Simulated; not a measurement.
# Sr, PBEsol: a self-consistent calculation at fixed positions

Program: an electronic-structure code (development build), plane waves with its own PAW datasets. The cell is a known structure type with other elements put in, then strained and with its atoms displaced. It was generated, and needn't be a real material.

## Input

Lengths are in Å, energies in eV and positions fractional. Keys for the starting density, mixing and convergence are left out.

```yaml
crystal:
  lattice:
    - [0.006642, 2.618748, 2.651633]
    - [2.602605, 0.055697, 2.602578]
    - [2.694503, 2.661591, -0.0362]
  atoms:
    - { symbol: Sr, position: [0.010612, 0.926165, 0.962269] }
kpoints:
  mp_grid: { grid: [6, 6, 6], shift: [0.0, 0.5, 0.0] }
magnetization:
  spin_polarized: false
scf:
  occupations: { method: cold, width: 0.0202 }
  lower_state_search: "off"
hamiltonian:
  pseudopotentials: { kind: paw }
  xc: pbesol
basis:
  ecutwfc: 420
```

## Result

- Free energy: -3491.9137 eV per cell, -3491.9137 eV per atom (its zero depends on the PAW datasets)
- Energy extrapolated to zero smearing: -3491.9137 eV per cell
- Valence electrons: 10
- k-points at the start of the run: 108
- Spin: not polarised

Electrons near each atom are the smooth valence density's integral over a sphere (radii in Å: Sr 1.40). The spheres may overlap, only waves up to 11 Å⁻¹ are summed, and the values aren't ionic charges.

| Atom | Electrons |
|---|---|
| Sr 1 | 8.11 |

Long-wave Fourier components of the smooth valence density, as its integral over the cell times exp(-iG·r), in electrons:

| h k l | d, Å | Re | Im |
|---|---|---|---|
| 0 0 1 | 3.107 | 4.58 | 1.11 |
| 1 1 1 | 3.051 | 3.73 | 2.74 |
| 1 0 0 | 3.040 | 4.60 | -0.31 |
| 0 1 0 | 2.966 | 4.02 | 2.01 |
| 1 1 0 | 2.644 | 3.66 | 1.53 |
| 0 1 1 | 2.643 | 3.03 | 2.56 |
| 1 0 1 | 2.611 | 3.84 | 0.66 |
| 1 0 -1 | 1.900 | 1.95 | -0.61 |
| 1 1 2 | 1.893 | 1.30 | 1.54 |
| 2 1 1 | 1.863 | 1.61 | 1.03 |
| 0 1 -1 | 1.853 | 1.83 | 0.42 |
| 1 2 1 | 1.840 | 0.84 | 1.64 |
| 1 -1 0 | 1.823 | 1.54 | -0.90 |
| 0 1 2 | 1.623 | 0.68 | 0.93 |

This state isn't known to be the ground state.
